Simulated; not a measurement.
# Sn2Al2Sr3, PBE: a self-consistent calculation at fixed positions

Program: an electronic-structure code (development build), plane waves with its own PAW datasets. The cell is disordered. It was generated, and needn't be a real material.

## Input

Lengths are in Å, energies in eV and positions fractional. Keys for the starting density, mixing and convergence are left out.

```yaml
crystal:
  lattice:
    - [6.307646, 1.118656, 1.710559]
    - [-0.303445, 5.737618, -0.522168]
    - [0.512587, 0.355984, 6.783347]
  atoms:
    - { symbol: Sn, position: [0.135181, 0.21505, 0.397408] }
    - { symbol: Sn, position: [0.767745, 0.456582, 0.754537] }
    - { symbol: Al, position: [0.061468, 0.694119, 0.282656] }
    - { symbol: Al, position: [0.650321, 0.879006, 0.550611] }
    - { symbol: Sr, position: [0.92801, 0.938096, 0.859114] }
    - { symbol: Sr, position: [0.267463, 0.39585, 0.830855] }
    - { symbol: Sr, position: [0.669456, 0.386762, 0.294863] }
kpoints:
  mp_grid: { grid: [3, 3, 3], shift: [0.0, 0.5, 0.5] }
magnetization:
  spin_polarized: false
scf:
  occupations: { method: fermi_dirac }
  lower_state_search: "off"
hamiltonian:
  pseudopotentials: { kind: paw }
  xc: pbe
basis:
  ecutwfc: 420
```

## Result

- Free energy: -23756.4233 eV per cell, -3393.7748 eV per atom (its zero depends on the PAW datasets)
- Energy extrapolated to zero smearing: -23756.3322 eV per cell
- Valence electrons: 64
- k-points at the start of the run: 14
- Spin: not polarised

Electrons near each atom are the smooth valence density's integral over a sphere (radii in Å: Sn 1.40, Al 1.40, Sr 1.40). The spheres may overlap, only waves up to 11 Å⁻¹ are summed, and the values aren't ionic charges.

| Atom | Electrons |
|---|---|
| Sn 1 | 12.20 |
| Sn 2 | 12.31 |
| Al 3 | 1.81 |
| Al 4 | 1.80 |
| Sr 5 | 8.06 |
| Sr 6 | 8.05 |
| Sr 7 | 8.04 |

Long-wave Fourier components of the smooth valence density, as its integral over the cell times exp(-iG·r), in electrons:

| h k l | d, Å | Re | Im |
|---|---|---|---|
| 0 0 1 | 6.393 | -5.14 | 8.97 |
| 1 0 0 | 6.200 | 12.5 | 6.37 |
| 0 1 0 | 5.726 | -12.9 | -18.3 |
| 1 0 1 | 5.491 | -8.36 | 5.18 |
| 1 1 0 | 4.472 | 1.14 | -9.28 |
| 0 1 -1 | 4.443 | 4.43 | 13.8 |
| 0 1 1 | 4.107 | -5.11 | 1.88 |
| 1 1 1 | 4.033 | 1.36 | 11.5 |
| 1 -1 0 | 3.983 | 13.3 | -5.52 |
| 1 -1 1 | 3.896 | 0.18 | 0.17 |
| 1 0 -1 | 3.841 | 6.01 | 0.53 |
| 1 1 -1 | 3.381 | 7.99 | 10.3 |
| 1 0 2 | 3.347 | 7.15 | -2.80 |
| 2 0 1 | 3.264 | -14.3 | 4.24 |

This state isn't known to be the ground state.
